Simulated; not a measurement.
# NiTe6W, r2SCAN0: a self-consistent calculation at fixed positions

Program: an electronic-structure code (development build), plane waves with its own PAW datasets. The cell is a known structure type with other elements put in, then strained and with its atoms displaced. It was generated, and needn't be a real material.

## Input

Lengths are in Å, energies in eV and positions fractional. Keys for the starting density, mixing and convergence are left out.

```yaml
crystal:
  lattice:
    - [6.474006, 0.057447, -0.032689]
    - [-3.187253, 5.554612, 0.207921]
    - [-3.250655, 2.036999, 6.027704]
  atoms:
    - { symbol: Ni, position: [0.530303, 0.543247, 0.503947] }
    - { symbol: Te, position: [0.267525, 0.157962, 0.72641] }
    - { symbol: Te, position: [0.840866, 0.319371, 0.718485] }
    - { symbol: Te, position: [0.604243, 0.796397, 0.719637] }
    - { symbol: Te, position: [0.74994, 0.870352, 0.252543] }
    - { symbol: Te, position: [0.119671, 0.642437, 0.231498] }
    - { symbol: Te, position: [0.46444, 0.283186, 0.22494] }
    - { symbol: W, position: [0.008207, 0.005756, 0.956989] }
kpoints:
  mp_grid: { grid: [2, 2, 2], shift: [0, 0, 0] }
magnetization:
  spin_polarized: false
scf:
  occupations: { method: fermi_dirac }
hamiltonian:
  pseudopotentials: { kind: paw }
  xc: r2scan0
basis:
  ecutwfc: 500
```

## Result

The hybrid ran on the mesh above. Its free energy and density were then corrected to a 4×4×3 mesh, by adding the change that an r2SCAN run showed between the two meshes.

- Free energy: -58198.4260 eV per cell, -7274.8032 eV per atom (its zero depends on the PAW datasets)
- Valence electrons: 128
- k-points at the start of the run: 8
- Spin: not polarised

Electrons near each atom are the smooth valence density's integral over a sphere (radii in Å: Ni 1.38, Te 1.40, W 1.40). The spheres may overlap, only waves up to 11 Å⁻¹ are summed, and the values aren't ionic charges.

| Atom | Electrons |
|---|---|
| Ni 1 | 18.11 |
| Te 2 | 14.28 |
| Te 3 | 14.41 |
| Te 4 | 14.17 |
| Te 5 | 14.15 |
| Te 6 | 14.27 |
| Te 7 | 13.95 |
| W 8 | 13.19 |

Long-wave Fourier components of the smooth valence density, as its integral over the cell times exp(-iG·r), in electrons:

| h k l | d, Å | Re | Im |
|---|---|---|---|
| 0 0 1 | 5.937 | -9.10 | 3.04 |
| 1 0 0 | 5.418 | -12.8 | 9.76 |
| 1 -1 -1 | 5.369 | 4.03 | -8.39 |
| 0 1 0 | 5.217 | -0.99 | 0.67 |
| 0 1 1 | 4.877 | 40.3 | 5.37 |
| 1 0 -1 | 4.713 | 29.6 | -7.75 |
| 1 -1 0 | 4.622 | 29.9 | 1.99 |
| 1 -1 -2 | 3.550 | 19.9 | -5.03 |
| 1 0 1 | 3.539 | 19.1 | -5.25 |
| 0 1 -1 | 3.368 | 6.67 | -11.2 |
| 1 1 0 | 3.248 | 2.31 | 0.90 |
| 2 -1 -1 | 3.236 | -16.2 | 2.12 |
| 1 -2 -1 | 3.197 | -2.21 | 7.61 |
| 0 1 2 | 3.100 | -12.9 | 11.4 |

This state isn't known to be the ground state.
